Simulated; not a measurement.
# Cd4Si6Br2, LDA: a self-consistent calculation at fixed positions

Program: an electronic-structure code (development build), plane waves with its own PAW datasets. The cell is a slab in vacuum. It was generated, and needn't be a real material.

## Input

Lengths are in Å, energies in eV and positions fractional. Keys for the starting density, mixing and convergence are left out.

```yaml
crystal:
  lattice:
    - [8.890571, 0.0, 0.0]
    - [1.099711, 5.774284, 0.0]
    - [0.0, 0.0, 21.49634679]
  atoms:
    - { symbol: Cd, position: [0.854279, 0.113551, 0.46126151] }
    - { symbol: Cd, position: [0.408755, 0.852226, 0.43583111] }
    - { symbol: Cd, position: [0.624393, 0.568218, 0.56297319] }
    - { symbol: Cd, position: [0.232819, 0.395171, 0.519132] }
    - { symbol: Si, position: [0.578025, 0.135085, 0.45104736] }
    - { symbol: Si, position: [0.848904, 0.033838, 0.58553509] }
    - { symbol: Si, position: [0.593573, 0.00734, 0.60458398] }
    - { symbol: Si, position: [0.447661, 0.442304, 0.39541603] }
    - { symbol: Si, position: [0.203322, 0.408795, 0.41718643] }
    - { symbol: Si, position: [0.490116, 0.304253, 0.54507509] }
    - { symbol: Br, position: [0.838131, 0.608792, 0.47143076] }
    - { symbol: Br, position: [0.219016, 0.849932, 0.52135833] }
kpoints:
  mp_grid: { grid: [2, 3, 1], shift: [0.0, 0.5, 0.0] }
magnetization:
  spin_polarized: false
scf:
  occupations: { method: fermi_dirac }
  lower_state_search: "off"
hamiltonian:
  pseudopotentials: { kind: paw }
  xc: lda
efield:
  axis: 3
  dipole_correction: true
basis:
  ecutwfc: 420
```

## Result

- Free energy: -41501.1327 eV per cell, -3458.4277 eV per atom (its zero depends on the PAW datasets)
- Energy extrapolated to zero smearing: -41501.0522 eV per cell
- Valence electrons: 118
- k-points at the start of the run: 4
- Spin: not polarised

Electrons near each atom are the smooth valence density's integral over a sphere (radii in Å: Cd 1.40, Si 1.40, Br 1.40). The spheres may overlap, only waves up to 11 Å⁻¹ are summed, and the values aren't ionic charges.

| Atom | Electrons |
|---|---|
| Cd 1 | 18.73 |
| Cd 2 | 18.89 |
| Cd 3 | 18.93 |
| Cd 4 | 19.07 |
| Si 5 | 3.50 |
| Si 6 | 2.92 |
| Si 7 | 3.30 |
| Si 8 | 3.36 |
| Si 9 | 3.32 |
| Si 10 | 3.97 |
| Br 11 | 6.03 |
| Br 12 | 6.12 |

Long-wave Fourier components of the smooth valence density, as its integral over the cell times exp(-iG·r), in electrons:

| h k l | d, Å | Re | Im |
|---|---|---|---|
| 0 0 1 | 21.496 | -109 | -2.88 |
| 0 0 2 | 10.748 | 86.4 | 5.28 |
| 1 0 0 | 8.734 | -20.9 | 0.15 |
| 1 0 1 | 8.091 | 11.9 | -0.59 |
| 1 0 -1 | 8.091 | 23.3 | 1.77 |
| 0 0 3 | 7.165 | -56.5 | -6.83 |
| 1 0 2 | 6.778 | -0.68 | 0.02 |
| 1 0 -2 | 6.778 | -17.3 | -5.18 |
| 0 1 0 | 5.774 | -5.66 | -1.01 |
| 0 1 1 | 5.577 | 6.05 | -7.22 |
| 0 1 -1 | 5.577 | 5.27 | 10.4 |
| 1 0 3 | 5.540 | -8.14 | 0.95 |
| 1 0 -3 | 5.540 | 4.51 | 9.56 |
| 0 0 4 | 5.374 | 27.5 | 7.31 |

This state isn't known to be the ground state.
